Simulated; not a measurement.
# Al2Zn2, a composed functional: a self-consistent calculation at fixed positions

Program: an electronic-structure code (development build), plane waves with its own PAW datasets. The cell is a known structure type with other elements put in, then strained and with its atoms displaced. It was generated, and needn't be a real material.

## Input

Lengths are in Å, energies in eV and positions fractional. Keys for the starting density, mixing and convergence are left out.

```yaml
crystal:
  lattice:
    - [2.788752, 0.01405, 0.078642]
    - [-1.382209, 2.323545, 0.002893]
    - [-1.153469, 0.916637, 8.391609]
  atoms:
    - { symbol: Al, position: [0.295508, 0.549663, 0.116998] }
    - { symbol: Al, position: [0.626459, 0.378014, 0.881327] }
    - { symbol: Zn, position: [0.837944, 0.124069, 0.629832] }
    - { symbol: Zn, position: [0.153412, 0.903957, 0.370763] }
kpoints:
  mp_grid: { grid: [7, 8, 2], shift: [0.0, 0.0, 0.5] }
magnetization:
  spin_polarized: false
scf:
  occupations: { method: fermi_dirac }
  lower_state_search: "off"
hamiltonian:
  pseudopotentials: { kind: paw }
  xc: { exchange: { rpw86: 0.53, b88: 0.47 }, correlation: lyp }
basis:
  ecutwfc: 420
```

## Result

- Free energy: -7766.9923 eV per cell, -1941.7481 eV per atom (its zero depends on the PAW datasets)
- Energy extrapolated to zero smearing: -7766.9641 eV per cell
- Valence electrons: 30
- k-points at the start of the run: 56
- Spin: not polarised

Electrons near each atom are the smooth valence density's integral over a sphere (radii in Å: Al 1.40, Zn 1.40). The spheres may overlap, only waves up to 11 Å⁻¹ are summed, and the values aren't ionic charges.

| Atom | Electrons |
|---|---|
| Al 1 | 2.54 |
| Al 2 | 2.56 |
| Zn 3 | 11.53 |
| Zn 4 | 11.53 |

Long-wave Fourier components of the smooth valence density, as its integral over the cell times exp(-iG·r), in electrons:

| h k l | d, Å | Re | Im |
|---|---|---|---|
| 0 0 1 | 8.403 | -11.9 | 0.05 |
| 0 0 2 | 4.201 | -0.85 | 0.01 |
| 0 0 3 | 2.801 | 12.0 | -0.07 |
| 1 0 0 | 2.404 | 7.95 | 0.19 |
| 1 -1 -1 | 2.364 | 11.4 | 1.36 |
| 1 -1 0 | 2.353 | -1.61 | -0.18 |
| 1 0 -1 | 2.329 | 3.37 | 0.10 |
| 0 1 0 | 2.312 | 10.9 | -0.99 |
| 0 1 1 | 2.305 | -0.97 | 0.07 |
| 1 0 1 | 2.294 | -14.0 | -0.37 |
| 1 -1 -2 | 2.206 | -13.4 | -1.61 |
| 1 -1 1 | 2.179 | -8.85 | -1.01 |
| 0 1 -1 | 2.160 | -13.2 | 1.18 |
| 0 1 2 | 2.143 | -9.24 | 0.82 |

This state isn't known to be the ground state.
